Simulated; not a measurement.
# F6PdK2, LDA with spin-orbit coupling: a self-consistent calculation at fixed positions

Program: an electronic-structure code (development build), plane waves with its own PAW datasets. The cell is a known structure type with other elements put in, then strained and with its atoms displaced. It was generated, and needn't be a real material.

## Input

Lengths are in Å, energies in eV and positions fractional. Keys for the starting density, mixing and convergence are left out.

```yaml
crystal:
  lattice:
    - [-0.195084, 4.278928, 4.401817]
    - [4.348521, -0.226166, 4.432899]
    - [4.263487, 4.224976, -0.141132]
  atoms:
    - { symbol: F, position: [0.802211, 0.200351, 0.214421] }
    - { symbol: F, position: [0.268514, 0.737056, 0.224768] }
    - { symbol: F, position: [0.242391, 0.782657, 0.816292] }
    - { symbol: F, position: [0.825107, 0.217455, 0.799031] }
    - { symbol: F, position: [0.255895, 0.197771, 0.796335] }
    - { symbol: F, position: [0.791839, 0.804948, 0.231094] }
    - { symbol: Pd, position: [0.005484, 0.029057, 0.003067] }
    - { symbol: K, position: [0.281919, 0.258207, 0.230071] }
    - { symbol: K, position: [0.743748, 0.7151, 0.780794] }
kpoints:
  mp_grid: { grid: [4, 4, 4], shift: [0.0, 0.0, 0.5] }
magnetization:
  noncollinear: true
  spin_orbit: true
scf:
  occupations: { method: methfessel_paxton, width: 0.0436 }
hamiltonian:
  pseudopotentials: { kind: paw_fr }
  xc: lda
basis:
  ecutwfc: 420
```

## Result

- Free energy: -14601.0130 eV per cell, -1622.3348 eV per atom (its zero depends on the PAW datasets)
- Energy extrapolated to zero smearing: -14601.0130 eV per cell
- Valence electrons: 78
- k-points at the start of the run: 32
- Spin: spinor wavefunctions, with every site's spin moment under 0.01 μB

Electrons near each atom are the smooth valence density's integral over a sphere (radii in Å: F 0.96, Pd 1.40, K 1.40). The spheres may overlap, only waves up to 11 Å⁻¹ are summed, and the values aren't ionic charges.

| Atom | Electrons |
|---|---|
| F 1 | 6.84 |
| F 2 | 6.59 |
| F 3 | 6.67 |
| F 4 | 6.85 |
| F 5 | 6.66 |
| F 6 | 6.63 |
| Pd 7 | 19.14 |
| K 8 | 7.76 |
| K 9 | 7.77 |

Long-wave Fourier components of the smooth valence density, as its integral over the cell times exp(-iG·r), in electrons:

| h k l | d, Å | Re | Im |
|---|---|---|---|
| 0 1 0 | 5.233 | 21.2 | -2.39 |
| 1 0 0 | 5.184 | 19.2 | -1.79 |
| 0 0 1 | 5.094 | 26.7 | -1.28 |
| 1 1 1 | 4.883 | 27.7 | -6.15 |
| 1 1 0 | 4.484 | 14.9 | -4.28 |
| 0 1 1 | 4.396 | 15.1 | -3.32 |
| 1 0 1 | 4.356 | 14.7 | -0.96 |
| 1 -1 0 | 3.199 | 13.1 | 5.07 |
| 0 1 -1 | 3.189 | 12.7 | -2.13 |
| 1 0 -1 | 3.182 | 12.4 | -2.00 |
| 1 2 1 | 3.098 | 13.5 | -1.54 |
| 2 1 1 | 3.064 | 13.5 | 1.10 |
| 1 1 2 | 2.999 | 14.6 | -2.06 |
| 1 1 -1 | 2.726 | 4.03 | -1.83 |

This state isn't known to be the ground state.
